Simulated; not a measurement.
# Nd4Ge6Li4, r2SCAN: a self-consistent calculation at fixed positions

Program: an electronic-structure code (development build), plane waves with its own PAW datasets. The cell is strained, with displaced atoms. It was generated, and needn't be a real material.

## Input

Lengths are in Å, energies in eV and positions fractional. Keys for the starting density, mixing and convergence are left out.

```yaml
crystal:
  lattice:
    - [4.263152, -0.025743, 0.172863]
    - [2.185882, -9.273356, -0.058336]
    - [-0.269348, -0.106926, -7.240606]
  atoms:
    - { symbol: Nd, position: [0.43655, 0.111123, 0.762796] }
    - { symbol: Nd, position: [0.550406, 0.897569, 0.257228] }
    - { symbol: Nd, position: [0.641026, 0.680628, 0.759463] }
    - { symbol: Nd, position: [0.352264, 0.318373, 0.244706] }
    - { symbol: Ge, position: [0.060768, 0.872973, 0.935908] }
    - { symbol: Ge, position: [0.93977, 0.12211, 0.432135] }
    - { symbol: Ge, position: [0.937575, 0.125084, 0.055321] }
    - { symbol: Ge, position: [0.052959, 0.874178, 0.571718] }
    - { symbol: Ge, position: [0.298268, 0.427649, 0.762989] }
    - { symbol: Ge, position: [0.723715, 0.550925, 0.249788] }
    - { symbol: Li, position: [0.192739, 0.617229, 0.438933] }
    - { symbol: Li, position: [0.812126, 0.381665, 0.935538] }
    - { symbol: Li, position: [0.818255, 0.38026, 0.556183] }
    - { symbol: Li, position: [0.17405, 0.619508, 0.062292] }
kpoints:
  mp_grid: { grid: [4, 2, 3], shift: [0.0, 0.5, 0.0] }
magnetization:
  spin_polarized: false
scf:
  occupations: { method: fermi_dirac, width: 0.0707 }
  lower_state_search: standard
hamiltonian:
  pseudopotentials: { kind: paw }
  xc: r2scan
basis:
  ecutwfc: 500
```

## Result

- Free energy: -56016.9340 eV per cell, -4001.2096 eV per atom (its zero depends on the PAW datasets)
- Energy extrapolated to zero smearing: -56016.4641 eV per cell
- Valence electrons: 152
- k-points at the start of the run: 12
- Spin: not polarised

Electrons near each atom are the smooth valence density's integral over a sphere (radii in Å: Nd 1.40, Ge 1.40, Li 1.40). The spheres may overlap, only waves up to 11 Å⁻¹ are summed, and the values aren't ionic charges.

| Atom | Electrons |
|---|---|
| Nd 1 | 11.52 |
| Nd 2 | 11.49 |
| Nd 3 | 11.53 |
| Nd 4 | 11.54 |
| Ge 5 | 13.11 |
| Ge 6 | 13.08 |
| Ge 7 | 13.11 |
| Ge 8 | 13.12 |
| Ge 9 | 13.05 |
| Ge 10 | 13.05 |
| Li 11 | 2.90 |
| Li 12 | 3.06 |
| Li 13 | 2.94 |
| Li 14 | 2.98 |

Long-wave Fourier components of the smooth valence density, as its integral over the cell times exp(-iG·r), in electrons:

| h k l | d, Å | Re | Im |
|---|---|---|---|
| 0 1 0 | 9.257 | 14.0 | -1.95 |
| 0 0 1 | 7.221 | 3.22 | 0.82 |
| 0 1 1 | 5.782 | -9.08 | -0.38 |
| 0 1 -1 | 5.610 | 7.36 | -1.95 |
| 0 2 0 | 4.628 | 9.24 | 1.96 |
| 1 1 0 | 4.158 | 15.4 | 0.54 |
| 1 0 0 | 4.133 | 12.4 | 0.05 |
| 0 2 1 | 3.953 | -6.94 | -4.05 |
| 0 2 -1 | 3.843 | 6.23 | 2.61 |
| 1 0 -1 | 3.722 | -18.0 | -0.56 |
| 1 1 -1 | 3.716 | 15.7 | -0.27 |
| 0 0 2 | 3.611 | -17.8 | 4.86 |
| 1 2 0 | 3.525 | 25.8 | 1.68 |
| 1 1 1 | 3.500 | -16.0 | 1.53 |

This state isn't known to be the ground state.
